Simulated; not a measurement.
# Er2Si2, PBE: a self-consistent calculation at fixed positions

Program: an electronic-structure code (development build), plane waves with its own PAW datasets. The cell is strained, with displaced atoms. It was generated, and needn't be a real material.

## Input

Lengths are in Å, energies in eV and positions fractional. Keys for the starting density, mixing and convergence are left out.

```yaml
crystal:
  lattice:
    - [4.275458, 0.025812, -0.0069]
    - [2.105848, -5.276401, 4.6e-05]
    - [0.006225, 0.002553, -3.891071]
  atoms:
    - { symbol: Er, position: [0.169335, 0.742882, 0.742828] }
    - { symbol: Er, position: [0.863691, 0.278114, 0.164243] }
    - { symbol: Si, position: [0.397764, 0.141353, 0.828962] }
    - { symbol: Si, position: [0.571984, 0.85804, 0.265464] }
kpoints:
  mp_grid: { grid: [5, 4, 5], shift: [0.0, 0.5, 0.5] }
magnetization:
  spin_polarized: true
scf:
  occupations: { method: fermi_dirac }
hamiltonian:
  pseudopotentials: { kind: paw }
  xc: pbe
basis:
  ecutwfc: 420
```

## Result

- Free energy: -25447.7735 eV per cell, -6361.9434 eV per atom (its zero depends on the PAW datasets)
- Energy extrapolated to zero smearing: -25447.6343 eV per cell
- Valence electrons: 52
- k-points at the start of the run: 50
- Spin: collinear
- Total spin moment of the cell: about 5.2 μB

Electrons near each atom are the smooth valence density's integral over a sphere (radii in Å: Er 1.40, Si 1.40). The spheres may overlap, only waves up to 11 Å⁻¹ are summed, and the values aren't ionic charges. The spin moments are the program's own, from other spheres that don't overlap.

| Atom | Electrons | Spin moment, μB |
|---|---|---|
| Er 1 | 20.00 | 2.57 |
| Er 2 | 20.07 | 2.56 |
| Si 3 | 3.64 | -0.01 |
| Si 4 | 3.50 | -0.01 |

Long-wave Fourier components of the smooth valence density, as its integral over the cell times exp(-iG·r), in electrons:

| h k l | d, Å | Re | Im |
|---|---|---|---|
| 0 1 0 | 5.289 | -0.66 | 0.27 |
| 1 0 0 | 3.980 | 15.9 | -2.38 |
| 1 1 0 | 3.947 | 21.3 | -4.67 |
| 0 0 1 | 3.891 | 8.65 | 2.13 |
| 0 1 -1 | 3.136 | 24.5 | -10.3 |
| 0 1 1 | 3.132 | -26.5 | -7.30 |
| 1 0 1 | 2.787 | 25.8 | 4.67 |
| 1 0 -1 | 2.778 | -17.7 | 6.38 |
| 1 1 1 | 2.775 | -13.3 | -1.36 |
| 1 1 -1 | 2.768 | 20.3 | -9.92 |
| 1 -1 0 | 2.736 | -23.9 | 0.87 |
| 1 2 0 | 2.704 | -19.7 | 4.57 |
| 0 2 0 | 2.644 | -26.0 | 3.39 |
| 1 -1 1 | 2.242 | 6.00 | 1.36 |

This state isn't known to be the ground state. An open f shell has many self-consistent states, and a run often ends in a higher one.
